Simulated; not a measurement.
# LuPdTe4Pr2Se2, r2SCAN: a self-consistent calculation at fixed positions

Program: an electronic-structure code (development build), plane waves with its own PAW datasets. The cell is a stack of two films. It was generated, and needn't be a real material.

## Input

Lengths are in Å, energies in eV and positions fractional. Keys for the starting density, mixing and convergence are left out.

```yaml
crystal:
  lattice:
    - [3.81377, 0.000726, 0.015001]
    - [-0.000726, -3.916304, 0.068697]
    - [0.072533, -0.332206, 18.647554]
  atoms:
    - { symbol: Lu, position: [0.250394, 0.797061, 0.11426] }
    - { symbol: Pd, position: [0.786541, 0.176527, 0.039095] }
    - { symbol: Te, position: [0.957029, 0.448509, 0.44687] }
    - { symbol: Te, position: [0.991428, 0.062839, 0.693157] }
    - { symbol: Te, position: [0.378399, 0.491838, 0.693715] }
    - { symbol: Te, position: [0.467373, 0.045036, 0.447166] }
    - { symbol: Pr, position: [0.440483, 0.452458, 0.270996] }
    - { symbol: Pr, position: [0.456253, 0.02365, 0.878456] }
    - { symbol: Se, position: [0.859303, 0.493409, 0.903385] }
    - { symbol: Se, position: [0.93462, 0.039178, 0.230219] }
kpoints:
  mp_grid: { grid: [5, 5, 1], shift: [0.5, 0.5, 0.0] }
magnetization:
  spin_polarized: false
scf:
  occupations: { method: gaussian, width: 0.0547 }
  lower_state_search: standard
hamiltonian:
  pseudopotentials: { kind: paw }
  xc: r2scan
basis:
  ecutwfc: 500
```

## Result

- Free energy: -74559.5971 eV per cell, -7455.9597 eV per atom (its zero depends on the PAW datasets)
- Energy extrapolated to zero smearing: -74559.5770 eV per cell
- Valence electrons: 165
- k-points at the start of the run: 13
- Spin: not polarised

Electrons near each atom are the smooth valence density's integral over a sphere (radii in Å: Lu 1.40, Pd 1.40, Te 1.40, Pr 1.40, Se 1.40). The spheres may overlap, only waves up to 11 Å⁻¹ are summed, and the values aren't ionic charges.

| Atom | Electrons |
|---|---|
| Lu 1 | 22.85 |
| Pd 2 | 17.23 |
| Te 3 | 14.47 |
| Te 4 | 14.59 |
| Te 5 | 14.60 |
| Te 6 | 14.47 |
| Pr 7 | 10.61 |
| Pr 8 | 10.61 |
| Se 9 | 15.43 |
| Se 10 | 15.40 |

Long-wave Fourier components of the smooth valence density, as its integral over the cell times exp(-iG·r), in electrons:

| h k l | d, Å | Re | Im |
|---|---|---|---|
| 0 0 1 | 18.638 | 17.6 | -11.8 |
| 0 0 2 | 9.319 | -1.02 | -7.43 |
| 0 0 3 | 6.213 | -2.82 | -21.3 |
| 0 0 4 | 4.660 | -1.73 | 42.4 |
| 0 1 0 | 3.914 | 11.1 | -12.5 |
| 0 1 1 | 3.858 | 15.3 | -4.42 |
| 1 0 0 | 3.814 | 11.3 | -2.38 |
| 0 1 -1 | 3.804 | 0.42 | 21.8 |
| 1 0 1 | 3.742 | 1.25 | 4.91 |
| 1 0 -1 | 3.731 | 10.1 | 10.3 |
| 0 0 5 | 3.728 | -47.6 | -50.1 |
| 0 1 2 | 3.655 | 12.6 | -21.8 |
| 0 1 -2 | 3.564 | -16.4 | 12.0 |
| 1 0 2 | 3.539 | -24.3 | 8.25 |

This state isn't known to be the ground state.
